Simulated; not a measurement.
# Pb, r2SCAN: a self-consistent calculation at fixed positions

Program: an electronic-structure code (development build), plane waves with its own PAW datasets. The cell matches entry 9013418 of the Crystallography Open Database, at 1.035 times its volume per atom.

## Input

Lengths are in Å, energies in eV and positions fractional. Keys for the starting density, mixing and convergence are left out.

```yaml
crystal:
  lattice:
    - [0.0, 2.48838227, 2.48838227]
    - [2.48838227, 0.0, 2.48838227]
    - [2.48838227, 2.48838227, 0.0]
  atoms:
    - { symbol: Pb, position: [0.0, 0.0, 0.0] }
kpoints:
  mp_grid: { grid: [6, 6, 6], shift: [0.0, 0.0, 0.0] }
magnetization:
  spin_polarized: false
scf:
  occupations: { method: fermi_dirac }
  lower_state_search: "off"
hamiltonian:
  pseudopotentials: { kind: paw }
  xc: r2scan
basis:
  ecutwfc: 500
```

## Result

- Free energy: -11920.7755 eV per cell, -11920.7755 eV per atom (its zero depends on the PAW datasets)
- Energy extrapolated to zero smearing: -11920.7592 eV per cell
- Valence electrons: 14
- k-points at the start of the run: 16
- Spin: not polarised

Electrons near each atom are the smooth valence density's integral over a sphere (radii in Å: Pb 1.40). The spheres may overlap, only waves up to 11 Å⁻¹ are summed, and the values aren't ionic charges.

| Atom | Electrons |
|---|---|
| Pb 1 | 11.97 |

Long-wave Fourier components of the smooth valence density, as its integral over the cell times exp(-iG·r), in electrons:

| h k l | d, Å | Re | Im |
|---|---|---|---|
| 0 0 1 | 2.873 | 7.13 | 0.00 |
| 0 1 0 | 2.873 | 7.13 | 0.00 |
| 1 0 0 | 2.873 | 7.13 | 0.00 |
| 1 1 1 | 2.873 | 7.13 | 0.00 |
| 0 1 1 | 2.488 | 5.96 | 0.00 |
| 1 0 1 | 2.488 | 5.96 | 0.00 |
| 1 1 0 | 2.488 | 5.96 | 0.00 |
| 0 1 -1 | 1.760 | 3.34 | 0.00 |
| 1 0 -1 | 1.760 | 3.34 | 0.00 |
| 1 1 2 | 1.760 | 3.34 | 0.00 |
| 1 2 1 | 1.760 | 3.34 | 0.00 |
| 1 -1 0 | 1.760 | 3.34 | 0.00 |
| 2 1 1 | 1.760 | 3.34 | 0.00 |
| 0 1 2 | 1.501 | 2.27 | 0.00 |

This state isn't known to be the ground state.
